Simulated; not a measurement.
# Ni4Dy2, a composed functional: a self-consistent calculation at fixed positions

Program: an electronic-structure code (development build), plane waves with its own PAW datasets. The cell is a known structure type with other elements put in, at an estimated volume. It was generated, and needn't be a real material.

## Input

Lengths are in Å, energies in eV and positions fractional. Keys for the starting density, mixing and convergence are left out.

```yaml
crystal:
  lattice:
    - [0.0, 3.63054, 3.63054]
    - [3.63054, 0.0, 3.63054]
    - [3.63054, 3.63054, 0.0]
  atoms:
    - { symbol: Ni, position: [0.625, 0.625, 0.625] }
    - { symbol: Ni, position: [0.125, 0.625, 0.625] }
    - { symbol: Ni, position: [0.625, 0.625, 0.125] }
    - { symbol: Ni, position: [0.625, 0.125, 0.625] }
    - { symbol: Dy, position: [0.0, 0.0, 0.0] }
    - { symbol: Dy, position: [0.25, 0.25, 0.25] }
kpoints:
  mp_grid: { grid: [4, 4, 4], shift: [0.0, 0.0, 0.0] }
magnetization:
  spin_polarized: false
scf:
  occupations: { method: gaussian, width: 0.0454 }
  lower_state_search: "off"
hamiltonian:
  pseudopotentials: { kind: paw }
  xc: { exchange: { slater: 0.41, rpw86: 0.59 }, correlation: lyp }
basis:
  ecutwfc: 420
```

## Result

- Free energy: -44292.3191 eV per cell, -7382.0532 eV per atom (its zero depends on the PAW datasets)
- Energy extrapolated to zero smearing: -44292.2704 eV per cell
- Valence electrons: 112
- k-points at the start of the run: 8
- Spin: not polarised

Electrons near each atom are the smooth valence density's integral over a sphere (radii in Å: Ni 1.38, Dy 1.40). The spheres may overlap, only waves up to 11 Å⁻¹ are summed, and the values aren't ionic charges.

| Atom | Electrons |
|---|---|
| Ni 1 | 17.70 |
| Ni 2 | 17.70 |
| Ni 3 | 17.70 |
| Ni 4 | 17.70 |
| Dy 5 | 18.09 |
| Dy 6 | 18.09 |

Long-wave Fourier components of the smooth valence density, as its integral over the cell times exp(-iG·r), in electrons:

| h k l | d, Å | Re | Im |
|---|---|---|---|
| 0 0 1 | 4.192 | -6.53 | 6.53 |
| 0 1 0 | 4.192 | -6.53 | 6.53 |
| 1 0 0 | 4.192 | -6.53 | 6.53 |
| 1 1 1 | 4.192 | -6.53 | -6.53 |
| 0 1 -1 | 2.567 | 22.3 | 0.00 |
| 1 0 -1 | 2.567 | 22.3 | 0.00 |
| 1 1 2 | 2.567 | 22.3 | 0.00 |
| 1 2 1 | 2.567 | 22.3 | 0.00 |
| 1 -1 0 | 2.567 | 22.3 | 0.00 |
| 2 1 1 | 2.567 | 22.3 | 0.00 |
| 0 1 2 | 2.189 | 25.5 | 25.5 |
| 0 2 1 | 2.189 | 25.5 | 25.5 |
| 1 0 2 | 2.189 | 25.5 | 25.5 |
| 1 1 -1 | 2.189 | 25.5 | -25.5 |

A later search on this cell and these settings reached a state 12 meV per atom lower, so the state above isn't the ground state.
